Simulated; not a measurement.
# C3OH6Cl2, a composed functional: a self-consistent calculation at fixed positions

Program: an electronic-structure code (development build), plane waves with its own PAW datasets. The system is an isolated atom, molecule or cluster in a periodic box.

## Input

Lengths are in Å, energies in eV and positions fractional. Keys for the starting density, mixing and convergence are left out.

```yaml
crystal:
  lattice:
    - [13.291685, 0.0, 0.0]
    - [0.0, 13.225569, 0.0]
    - [0.0, 0.0, 16.051289]
  atoms:
    - { symbol: C, position: [0.450324802, 0.510615164, 0.395501697] }
    - { symbol: O, position: [0.541872661, 0.551478751, 0.432994345] }
    - { symbol: C, position: [0.5491265, 0.519509581, 0.516291436] }
    - { symbol: C, position: [0.452401003, 0.536775224, 0.561258176] }
    - { symbol: H, position: [0.394030352, 0.554055817, 0.413289934] }
    - { symbol: H, position: [0.441487414, 0.432349807, 0.410783335] }
    - { symbol: H, position: [0.459278663, 0.512682962, 0.326287021] }
    - { symbol: H, position: [0.605969648, 0.57054728, 0.537470102] }
    - { symbol: Cl, position: [0.591319956, 0.396000143, 0.524270669] }
    - { symbol: H, position: [0.402966604, 0.477089057, 0.549137642] }
    - { symbol: H, position: [0.416020754, 0.603999857, 0.539859557] }
    - { symbol: Cl, position: [0.475176744, 0.542737445, 0.673712979] }
kpoints:
  mp_grid: { grid: [1, 1, 1], shift: [0.0, 0.0, 0.0] }
magnetization:
  spin_polarized: false
scf:
  occupations: { method: fermi_dirac }
  lower_state_search: "off"
hamiltonian:
  pseudopotentials: { kind: paw }
  xc:
    exchange: { pbe: { weight: 1.0, kappa: 1.05, mu: 0.1949 } }
    correlation: pbe
basis:
  ecutwfc: 420
```

## Result

- Free energy: -3563.7027 eV per cell, -296.9752 eV per atom (its zero depends on the PAW datasets)
- Energy extrapolated to zero smearing: -3563.7027 eV per cell
- Valence electrons: 38
- k-points at the start of the run: 1
- Spin: not polarised

Electrons near each atom are the smooth valence density's integral over a sphere (radii in Å: C 1.06, O 0.95, H 0.66, Cl 1.28). The spheres may overlap, only waves up to 11 Å⁻¹ are summed, and the values aren't ionic charges.

| Atom | Electrons |
|---|---|
| C 1 | 4.80 |
| O 2 | 5.93 |
| C 3 | 4.86 |
| C 4 | 4.59 |
| H 5 | 1.03 |
| H 6 | 0.91 |
| H 7 | 0.85 |
| H 8 | 0.92 |
| Cl 9 | 6.42 |
| H 10 | 0.94 |
| H 11 | 0.90 |
| Cl 12 | 6.28 |

Long-wave Fourier components of the smooth valence density, as its integral over the cell times exp(-iG·r), in electrons:

| h k l | d, Å | Re | Im |
|---|---|---|---|
| 0 0 1 | 16.051 | -30.9 | 3.11 |
| 1 0 0 | 13.292 | -34.2 | 1.50 |
| 0 1 0 | 13.226 | -34.3 | 2.01 |
| 1 0 1 | 10.237 | 27.6 | -5.28 |
| 1 0 -1 | 10.237 | 27.4 | 0.40 |
| 0 1 1 | 10.207 | 27.2 | -3.35 |
| 0 1 -1 | 10.207 | 28.2 | 1.83 |
| 1 1 0 | 9.375 | 33.2 | -3.10 |
| 1 -1 0 | 9.375 | 28.8 | 1.52 |
| 1 1 1 | 8.095 | -26.3 | 5.95 |
| 1 1 -1 | 8.095 | -27.2 | -0.31 |
| 1 -1 1 | 8.095 | -23.6 | 2.20 |
| 1 -1 -1 | 8.095 | -22.1 | -1.05 |
| 0 0 2 | 8.026 | 15.9 | -1.51 |

This state isn't known to be the ground state.
